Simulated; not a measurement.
# BaSnAg2Se4, r2SCAN with spin-orbit coupling: a self-consistent calculation at fixed positions

Program: an electronic-structure code (development build), plane waves with its own PAW datasets. The cell is strained, with displaced atoms. It was generated, and needn't be a real material.

## Input

Lengths are in Å, energies in eV and positions fractional. Keys for the starting density, mixing and convergence are left out.

```yaml
crystal:
  lattice:
    - [-3.666081, 3.672654, 4.284213]
    - [3.443678, -3.743903, 4.158496]
    - [3.755322, 3.828574, -4.3483]
  atoms:
    - { symbol: Ba, position: [0.985453, 0.977541, 0.955847] }
    - { symbol: Sn, position: [0.478365, 0.5161, 0.964942] }
    - { symbol: Ag, position: [0.690251, 0.188232, 0.494156] }
    - { symbol: Ag, position: [0.276377, 0.780391, 0.469351] }
    - { symbol: Se, position: [0.557223, 0.578805, 0.449044] }
    - { symbol: Se, position: [0.123226, 0.097784, 0.595296] }
    - { symbol: Se, position: [0.468652, 0.873686, 0.992069] }
    - { symbol: Se, position: [0.880786, 0.50219, 0.002091] }
kpoints:
  mp_grid: { grid: [3, 4, 4], shift: [0.0, 0.0, 0.0] }
magnetization:
  noncollinear: true
  spin_orbit: true
scf:
  occupations: { method: methfessel_paxton, width: 0.0488 }
hamiltonian:
  pseudopotentials: { kind: paw_fr }
  xc: r2scan
basis:
  ecutwfc: 500
```

## Result

- Free energy: -49077.0887 eV per cell, -6134.6361 eV per atom (its zero depends on the PAW datasets)
- Energy extrapolated to zero smearing: -49077.0887 eV per cell
- Valence electrons: 126
- k-points at the start of the run: 26
- Spin: spinor wavefunctions, with every site's spin moment under 0.01 μB

Electrons near each atom are the smooth valence density's integral over a sphere (radii in Å: Ba 1.40, Sn 1.40, Ag 1.40, Se 1.40). The spheres may overlap, only waves up to 11 Å⁻¹ are summed, and the values aren't ionic charges.

| Atom | Electrons |
|---|---|
| Ba 1 | 7.34 |
| Sn 2 | 12.31 |
| Ag 3 | 17.91 |
| Ag 4 | 18.11 |
| Se 5 | 15.04 |
| Se 6 | 15.10 |
| Se 7 | 15.22 |
| Se 8 | 15.06 |

Long-wave Fourier components of the smooth valence density, as the integral over the cell of the density times exp(-iG·r), in electrons:

| h k l | d, Å | Re | Im |
|---|---|---|---|
| 0 1 -1 | 5.649 | -24.3 | 2.36 |
| 1 0 -1 | 5.619 | 0.09 | 0.82 |
| 1 0 0 | 5.560 | -20.1 | 0.16 |
| 0 1 0 | 5.335 | -0.35 | 11.8 |
| 0 0 1 | 5.251 | -12.1 | 4.52 |
| 1 -1 0 | 5.131 | -9.34 | -0.05 |
| 1 1 -1 | 4.216 | -40.2 | -2.39 |
| 1 -1 1 | 3.749 | 2.01 | 9.77 |
| 1 -1 -1 | 3.595 | 0.36 | -8.51 |
| 1 1 -2 | 3.370 | 29.1 | -36.4 |
| 2 0 -1 | 3.301 | 33.5 | 37.0 |
| 0 2 -1 | 3.216 | 32.1 | 27.3 |
| 1 1 0 | 3.211 | 29.0 | -31.3 |
| 0 1 -2 | 3.161 | 9.39 | 25.0 |

This state isn't known to be the ground state.
